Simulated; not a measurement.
# Sr4Bi8O24, revPBE: a self-consistent calculation at fixed positions

Program: an electronic-structure code (development build), plane waves with its own PAW datasets. The cell is a slab in vacuum. It was generated, and needn't be a real material.

## Input

Lengths are in Å, energies in eV and positions fractional. Keys for the starting density, mixing and convergence are left out.

```yaml
crystal:
  lattice:
    - [5.44718, 0.0, 0.0]
    - [2.724091, -4.752923, 0.0]
    - [0.0, 0.0, 36.46043007]
  atoms:
    - { symbol: Sr, position: [0.969412, 0.026938, 0.23312945] }
    - { symbol: Sr, position: [0.001434, 0.002228, 0.37290765] }
    - { symbol: Sr, position: [0.003731, 0.98051, 0.51943771] }
    - { symbol: Sr, position: [0.034986, 0.96377, 0.66460043] }
    - { symbol: Bi, position: [0.323135, 0.359514, 0.30639535] }
    - { symbol: Bi, position: [0.323791, 0.322563, 0.45053083] }
    - { symbol: Bi, position: [0.321843, 0.337769, 0.59194301] }
    - { symbol: Bi, position: [0.345995, 0.289461, 0.73565622] }
    - { symbol: Bi, position: [0.667872, 0.672808, 0.30050726] }
    - { symbol: Bi, position: [0.662488, 0.681884, 0.44461214] }
    - { symbol: Bi, position: [0.673474, 0.687278, 0.59115793] }
    - { symbol: Bi, position: [0.679586, 0.635357, 0.73307193] }
    - { symbol: O, position: [0.361148, 0.662232, 0.26883919] }
    - { symbol: O, position: [0.393141, 0.630246, 0.41737915] }
    - { symbol: O, position: [0.367749, 0.592249, 0.5611081] }
    - { symbol: O, position: [0.37809, 0.604131, 0.70228161] }
    - { symbol: O, position: [0.639794, 0.999667, 0.27259411] }
    - { symbol: O, position: [0.639545, 0.973936, 0.41551] }
    - { symbol: O, position: [0.655503, 0.992115, 0.56187919] }
    - { symbol: O, position: [0.664206, 0.950508, 0.70292244] }
    - { symbol: O, position: [0.99348, 0.373672, 0.26978076] }
    - { symbol: O, position: [0.002572, 0.364833, 0.41543044] }
    - { symbol: O, position: [0.005464, 0.340487, 0.5620724] }
    - { symbol: O, position: [0.008588, 0.335729, 0.70122202] }
    - { symbol: O, position: [0.379989, 0.996182, 0.34023419] }
    - { symbol: O, position: [0.377684, 0.969663, 0.47859173] }
    - { symbol: O, position: [0.360942, 0.017238, 0.61852555] }
    - { symbol: O, position: [0.370717, 0.006426, 0.76687055] }
    - { symbol: O, position: [0.593622, 0.350843, 0.33360298] }
    - { symbol: O, position: [0.630957, 0.351483, 0.47904459] }
    - { symbol: O, position: [0.664086, 0.350736, 0.62340038] }
    - { symbol: O, position: [0.651649, 0.336786, 0.7665838] }
    - { symbol: O, position: [0.01295, 0.621178, 0.33882227] }
    - { symbol: O, position: [0.992569, 0.618104, 0.47562714] }
    - { symbol: O, position: [0.008088, 0.607056, 0.62474586] }
    - { symbol: O, position: [0.025058, 0.578844, 0.76351954] }
kpoints:
  mp_grid: { grid: [4, 4, 1], shift: [0.0, 0.0, 0.0] }
magnetization:
  spin_polarized: false
scf:
  occupations: { method: fermi_dirac, width: 0.0351 }
  lower_state_search: "off"
hamiltonian:
  pseudopotentials: { kind: paw }
  xc: revpbe
efield:
  axis: 3
  dipole_correction: true
basis:
  ecutwfc: 420
```

## Result

- Free energy: -127082.6897 eV per cell, -3530.0747 eV per atom (its zero depends on the PAW datasets)
- Energy extrapolated to zero smearing: -127082.6492 eV per cell
- Valence electrons: 304
- k-points at the start of the run: 10
- Spin: not polarised

Electrons near each atom are the smooth valence density's integral over a sphere (radii in Å: Sr 1.40, Bi 1.40, O 0.95). The spheres may overlap, only waves up to 11 Å⁻¹ are summed, and the values aren't ionic charges.

| Atom | Electrons |
|---|---|
| Sr 1 | 8.06 |
| Sr 2 | 8.08 |
| Sr 3 | 8.06 |
| Sr 4 | 8.11 |
| Bi 5 | 13.65 |
| Bi 6 | 13.29 |
| Bi 7 | 13.67 |
| Bi 8 | 13.50 |
| Bi 9 | 13.20 |
| Bi 10 | 13.82 |
| Bi 11 | 13.31 |
| Bi 12 | 13.27 |
| O 13 | 5.68 |
| O 14 | 5.75 |
| O 15 | 5.75 |
| O 16 | 5.67 |
| O 17 | 5.73 |
| O 18 | 5.79 |
| O 19 | 5.77 |
| O 20 | 5.70 |
| O 21 | 5.69 |
| O 22 | 5.70 |
| O 23 | 5.71 |
| O 24 | 5.70 |
| O 25 | 5.60 |
| O 26 | 5.76 |
| O 27 | 5.82 |
| O 28 | 5.66 |
| O 29 | 5.87 |
| O 30 | 5.66 |
| O 31 | 5.59 |
| O 32 | 5.54 |
| O 33 | 5.70 |
| O 34 | 5.82 |
| O 35 | 5.76 |
| O 36 | 5.67 |

Long-wave Fourier components of the smooth valence density, as its integral over the cell times exp(-iG·r), in electrons:

| h k l | d, Å | Re | Im |
|---|---|---|---|
| 0 0 1 | 36.460 | -165 | 10.5 |
| 0 0 2 | 18.230 | -39.7 | 4.63 |
| 0 0 3 | 12.153 | 47.6 | -9.87 |
| 0 0 4 | 9.115 | 38.3 | -11.3 |
| 0 0 5 | 7.292 | -16.5 | 6.83 |
| 0 0 6 | 6.077 | -59.6 | 40.0 |
| 0 0 7 | 5.209 | 57.3 | -64.1 |
| 0 1 0 | 4.753 | -29.0 | -2.62 |
| 1 1 0 | 4.726 | -36.5 | 0.07 |
| 1 0 0 | 4.726 | -28.3 | 0.61 |
| 0 1 1 | 4.713 | 21.3 | -9.32 |
| 0 1 -1 | 4.713 | 10.6 | 6.92 |
| 1 1 1 | 4.687 | 23.8 | -12.0 |
| 1 1 -1 | 4.687 | 19.4 | 9.37 |

This state isn't known to be the ground state.
